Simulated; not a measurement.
# C2Zr2Si2Li2Ga2, a composed functional: a self-consistent calculation at fixed positions

Program: an electronic-structure code (development build), plane waves with its own PAW datasets. The cell is a stack of two films. It was generated, and needn't be a real material.

## Input

Lengths are in Å, energies in eV and positions fractional. Keys for the starting density, mixing and convergence are left out.

```yaml
crystal:
  lattice:
    - [3.914031, 0.047487, 0.00349]
    - [1.998141, 3.360229, -0.047196]
    - [0.01217, -0.197047, 13.445924]
  atoms:
    - { symbol: C, position: [0.898551, 0.15151, 0.12232] }
    - { symbol: C, position: [0.203954, 0.556301, 0.291457] }
    - { symbol: Zr, position: [0.219577, 0.527422, 0.039715] }
    - { symbol: Zr, position: [0.548245, 0.871579, 0.19166] }
    - { symbol: Si, position: [0.671931, 0.764546, 0.368698] }
    - { symbol: Si, position: [0.019228, 0.021172, 0.68975] }
    - { symbol: Li, position: [0.383079, 0.314058, 0.519685] }
    - { symbol: Li, position: [0.654122, 0.726845, 0.858485] }
    - { symbol: Ga, position: [0.722047, 0.727921, 0.617698] }
    - { symbol: Ga, position: [0.082823, 0.001881, 0.92974] }
kpoints:
  mp_grid: { grid: [5, 5, 2], shift: [0.0, 0.5, 0.0] }
magnetization:
  spin_polarized: false
scf:
  occupations: { method: methfessel_paxton, width: 0.2866 }
  lower_state_search: "off"
hamiltonian:
  pseudopotentials: { kind: paw }
  xc: { exchange: rpw86, correlation: pbe }
basis:
  ecutwfc: 420
```

## Result

- Free energy: -18285.0153 eV per cell, -1828.5015 eV per atom (its zero depends on the PAW datasets)
- Energy extrapolated to zero smearing: -18285.0173 eV per cell
- Valence electrons: 72
- k-points at the start of the run: 26
- Spin: not polarised

Electrons near each atom are the smooth valence density's integral over a sphere (radii in Å: C 1.06, Zr 1.40, Si 1.40, Li 1.40, Ga 1.40). The spheres may overlap, only waves up to 11 Å⁻¹ are summed, and the values aren't ionic charges.

| Atom | Electrons |
|---|---|
| C 1 | 3.68 |
| C 2 | 3.45 |
| Zr 3 | 10.30 |
| Zr 4 | 10.16 |
| Si 5 | 3.21 |
| Si 6 | 3.29 |
| Li 7 | 2.69 |
| Li 8 | 2.97 |
| Ga 9 | 12.27 |
| Ga 10 | 12.41 |

Long-wave Fourier components of the smooth valence density, as its integral over the cell times exp(-iG·r), in electrons:

| h k l | d, Å | Re | Im |
|---|---|---|---|
| 0 0 1 | 13.442 | 14.2 | -2.73 |
| 0 0 2 | 6.721 | 6.49 | -13.3 |
| 0 0 3 | 4.481 | 7.75 | 16.7 |
| 1 1 0 | 3.412 | -6.22 | -2.94 |
| 0 0 4 | 3.360 | -9.89 | 5.83 |
| 1 0 0 | 3.340 | 2.69 | 0.45 |
| 0 1 0 | 3.335 | 5.97 | 15.5 |
| 1 1 -1 | 3.317 | 8.50 | -2.25 |
| 1 1 1 | 3.297 | 19.2 | 1.46 |
| 0 1 -1 | 3.259 | 9.01 | -6.49 |
| 1 0 1 | 3.254 | 4.22 | -6.98 |
| 1 0 -1 | 3.228 | 15.0 | -19.6 |
| 0 1 1 | 3.215 | 4.13 | -1.27 |
| 1 1 -2 | 3.058 | 5.31 | -8.77 |

This state isn't known to be the ground state.
